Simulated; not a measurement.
# Be2Pd2, a composed functional: a self-consistent calculation at fixed positions

Program: an electronic-structure code (development build), plane waves with its own PAW datasets. The cell is a crystal's, with a point defect. It was generated, and needn't be a real material.

## Input

Lengths are in Å, energies in eV and positions fractional. Keys for the starting density, mixing and convergence are left out.

```yaml
crystal:
  lattice:
    - [2.913654, 0.165776, -2.785661]
    - [0.075359, 2.737602, -0.090417]
    - [2.771404, -0.015059, 2.643411]
  atoms:
    - { symbol: Be, position: [0.993799, 0.00687, 0.015252] }
    - { symbol: Pd, position: [0.507103, 0.021842, 0.504595] }
    - { symbol: Pd, position: [0.004109, 0.506537, 0.48292] }
    - { symbol: Be, position: [0.513356, 0.508715, 0.994409] }
kpoints:
  mp_grid: { grid: [3, 5, 3], shift: [0, 0, 0] }
magnetization:
  spin_polarized: false
scf:
  occupations: { method: fermi_dirac }
hamiltonian:
  pseudopotentials: { kind: paw }
  xc:
    exchange: hjs_pbesol
    correlation: pbesol
    exx: { coeff: 0.298, omega: 0.3 }
basis:
  ecutwfc: 420
```

## Result

The hybrid ran on the mesh above. Its free energy and density were then corrected to a 5×7×5 mesh, by adding the change that a PBEsol run showed between the two meshes.

- Free energy: -14044.7659 eV per cell, -3511.1915 eV per atom (its zero depends on the PAW datasets)
- Valence electrons: 40
- k-points at the start of the run: 23
- Spin: not polarised

Electrons near each atom are the smooth valence density's integral over a sphere (radii in Å: Be 1.31, Pd 1.40). The spheres may overlap, only waves up to 11 Å⁻¹ are summed, and the values aren't ionic charges.

| Atom | Electrons |
|---|---|
| Be 1 | 2.20 |
| Pd 2 | 18.08 |
| Pd 3 | 18.08 |
| Be 4 | 2.17 |

Long-wave Fourier components of the smooth valence density, as its integral over the cell times exp(-iG·r), in electrons:

| h k l | d, Å | Re | Im |
|---|---|---|---|
| 1 0 0 | 4.016 | 0.01 | 0.39 |
| 0 0 1 | 3.826 | -25.4 | -1.14 |
| 1 0 1 | 2.837 | 0.01 | -1.77 |
| 0 1 0 | 2.730 | -0.09 | -1.03 |
| 1 0 -1 | 2.708 | 0.09 | 1.40 |
| 1 1 0 | 2.352 | -17.8 | 2.26 |
| 0 1 -1 | 2.234 | -0.04 | -0.33 |
| 0 1 1 | 2.211 | 0.10 | 1.95 |
| 1 -1 0 | 2.175 | -16.4 | -0.90 |
| 1 1 1 | 2.020 | 14.9 | -1.27 |
| 2 0 0 | 2.008 | 14.9 | -1.05 |
| 1 1 -1 | 1.988 | 14.4 | -2.38 |
| 1 -1 1 | 1.919 | 13.7 | 1.28 |
| 0 0 2 | 1.913 | 13.4 | 1.05 |

This state isn't known to be the ground state.
